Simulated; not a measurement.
# N4H8MnCl2, a composed functional: a self-consistent calculation at fixed positions

Program: an electronic-structure code (development build), plane waves with its own PAW datasets. The cell is strained, with displaced atoms. It was generated, and needn't be a real material.

## Input

Lengths are in Å, energies in eV and positions fractional. Keys for the starting density, mixing and convergence are left out.

```yaml
crystal:
  lattice:
    - [4.431026, 3.984877, -0.011872]
    - [4.526276, -4.092852, -0.105924]
    - [1.184588, -0.062173, -4.149592]
  atoms:
    - { symbol: "N", position: [0.248306, 0.85474, 0.614348] }
    - { symbol: "N", position: [0.141162, 0.753266, 0.39866] }
    - { symbol: "N", position: [0.750512, 0.150481, 0.389727] }
    - { symbol: "N", position: [0.845836, 0.250778, 0.610953] }
    - { symbol: H, position: [0.332791, 0.979445, 0.481553] }
    - { symbol: H, position: [0.012837, 0.664271, 0.521607] }
    - { symbol: H, position: [0.672968, 0.004964, 0.514557] }
    - { symbol: H, position: [0.985077, 0.33174, 0.461887] }
    - { symbol: Mn, position: [0.996426, 0.983165, 0.994134] }
    - { symbol: Cl, position: [0.276003, 0.28132, 0.989203] }
    - { symbol: Cl, position: [0.697153, 0.708035, 0.003565] }
    - { symbol: H, position: [0.366785, 0.7239, 0.706438] }
    - { symbol: H, position: [0.2699, 0.624142, 0.301908] }
    - { symbol: H, position: [0.635867, 0.269471, 0.309787] }
    - { symbol: H, position: [0.717895, 0.373063, 0.709402] }
kpoints:
  mp_grid: { grid: [3, 3, 4], shift: [0.0, 0.5, 0.5] }
magnetization:
  spin_polarized: false
scf:
  occupations: { method: methfessel_paxton, width: 0.1415 }
  lower_state_search: "off"
hamiltonian:
  pseudopotentials: { kind: paw }
  xc: { exchange: rpbe, correlation: pbe }
basis:
  ecutwfc: 420
```

## Result

- Free energy: -7742.0553 eV per cell, -516.1370 eV per atom (its zero depends on the PAW datasets)
- Energy extrapolated to zero smearing: -7742.0444 eV per cell
- Valence electrons: 57
- k-points at the start of the run: 18
- Spin: not polarised

Electrons near each atom are the smooth valence density's integral over a sphere (radii in Å: N 1.02, H 0.66, Mn 1.40, Cl 1.28). The spheres may overlap, only waves up to 11 Å⁻¹ are summed, and the values aren't ionic charges.

| Atom | Electrons |
|---|---|
| N 1 | 5.42 |
| N 2 | 5.35 |
| N 3 | 5.46 |
| N 4 | 5.35 |
| H 5 | 1.08 |
| H 6 | 1.05 |
| H 7 | 0.95 |
| H 8 | 0.93 |
| Mn 9 | 14.15 |
| Cl 10 | 6.22 |
| Cl 11 | 6.22 |
| H 12 | 0.88 |
| H 13 | 0.78 |
| H 14 | 1.02 |
| H 15 | 0.82 |

Long-wave Fourier components of the smooth valence density, as its integral over the cell times exp(-iG·r), in electrons:

| h k l | d, Å | Re | Im |
|---|---|---|---|
| 0 1 0 | 5.929 | 15.6 | 1.26 |
| 1 0 0 | 5.832 | 15.5 | 0.30 |
| 1 1 0 | 4.290 | 17.6 | 0.65 |
| 0 0 1 | 4.133 | 6.06 | 0.88 |
| 1 -1 0 | 4.037 | 5.64 | -0.91 |
| 0 1 1 | 3.795 | 6.24 | 1.54 |
| 1 0 1 | 3.698 | 6.62 | 0.21 |
| 1 1 1 | 3.524 | 1.28 | 0.79 |
| 1 0 -1 | 3.120 | 4.15 | -0.26 |
| 0 1 -1 | 3.093 | 4.87 | 0.62 |
| 0 2 0 | 2.964 | -5.27 | 2.01 |
| 1 -1 -1 | 2.922 | 26.2 | -0.56 |
| 2 0 0 | 2.916 | -4.78 | -0.80 |
| 1 -1 1 | 2.855 | 26.2 | 0.15 |

This state isn't known to be the ground state.
